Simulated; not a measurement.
# Ca3V2O8, r2SCAN +U: a self-consistent calculation at fixed positions

Program: an electronic-structure code (development build), plane waves with its own PAW datasets. The cell is disordered. It was generated, and needn't be a real material.

## Input

Lengths are in Å, energies in eV and positions fractional. Keys for the starting density, mixing and convergence are left out.

```yaml
crystal:
  lattice:
    - [6.165212, 0.701033, 1.299435]
    - [1.105265, 5.267697, -0.530292]
    - [-0.267962, 0.144542, 5.768776]
  atoms:
    - { symbol: Ca, position: [0.283284, 0.839791, 0.170229] }
    - { symbol: Ca, position: [0.797437, 0.617267, 0.906264] }
    - { symbol: Ca, position: [0.071702, 0.031241, 0.724755] }
    - { symbol: V, position: [0.570556, 0.016421, 0.62424] }
    - { symbol: V, position: [0.457386, 0.542501, 0.560247] }
    - { symbol: O, position: [0.209925, 0.462523, 0.868791] }
    - { symbol: O, position: [0.477302, 0.377505, 0.946555] }
    - { symbol: O, position: [0.899989, 0.11957, 0.155297] }
    - { symbol: O, position: [0.567992, 0.070933, 0.07363] }
    - { symbol: O, position: [0.634915, 0.352014, 0.174512] }
    - { symbol: O, position: [0.942677, 0.794432, 0.420585] }
    - { symbol: O, position: [0.74664, 0.651905, 0.33917] }
    - { symbol: O, position: [0.203037, 0.311753, 0.129819] }
kpoints:
  mp_grid: { grid: [3, 4, 3], shift: [0.0, 0.5, 0.5] }
magnetization:
  spin_polarized: false
scf:
  occupations: { method: fermi_dirac }
  lower_state_search: "off"
hamiltonian:
  pseudopotentials: { kind: paw }
  xc: r2scan
  hubbard:
    projectors: all-electron-ortho-atomic
    sites: [{ species: V, l: d, u_eff: 3.77 }]
basis:
  ecutwfc: 500
```

## Result

- Free energy: -15819.7969 eV per cell, -1216.9075 eV per atom (its zero depends on the PAW datasets)
- Energy extrapolated to zero smearing: -15819.6397 eV per cell
- Valence electrons: 104
- k-points at the start of the run: 18
- Spin: not polarised

Electrons near each atom are the smooth valence density's integral over a sphere (radii in Å: Ca 1.40, V 1.40, O 0.95). The spheres may overlap, only waves up to 11 Å⁻¹ are summed, and the values aren't ionic charges.

| Atom | Electrons |
|---|---|
| Ca 1 | 8.46 |
| Ca 2 | 8.45 |
| Ca 3 | 8.46 |
| V 4 | 11.74 |
| V 5 | 11.78 |
| O 6 | 5.51 |
| O 7 | 5.49 |
| O 8 | 5.41 |
| O 9 | 5.47 |
| O 10 | 5.44 |
| O 11 | 5.48 |
| O 12 | 5.45 |
| O 13 | 5.37 |

Eigenvalues of the Hubbard occupation matrices (for one spin):

- V 4 3d: 0.06 0.07 0.10 0.75 0.91
- V 5 3d: 0.05 0.08 0.12 0.64 0.93

Long-wave Fourier components of the smooth valence density, as its integral over the cell times exp(-iG·r), in electrons:

| h k l | d, Å | Re | Im |
|---|---|---|---|
| 1 0 0 | 5.958 | -14.5 | 3.87 |
| 0 0 1 | 5.646 | 6.55 | -0.38 |
| 0 1 0 | 5.133 | -0.69 | 1.45 |
| 1 1 0 | 4.653 | 4.05 | 7.28 |
| 1 0 1 | 4.567 | 8.80 | -8.26 |
| 0 1 -1 | 4.087 | -5.03 | -14.6 |
| 1 0 -1 | 3.749 | 0.97 | -0.08 |
| 1 1 1 | 3.641 | -8.29 | -5.22 |
| 0 1 1 | 3.563 | -3.91 | -14.1 |
| 1 1 -1 | 3.542 | 0.51 | 3.95 |
| 1 -1 0 | 3.409 | 11.2 | -2.98 |
| 1 -1 1 | 3.221 | -10.6 | 1.45 |
| 2 1 0 | 3.005 | -1.21 | -17.5 |
| 2 0 0 | 2.979 | 5.64 | -5.19 |

This state isn't known to be the ground state.
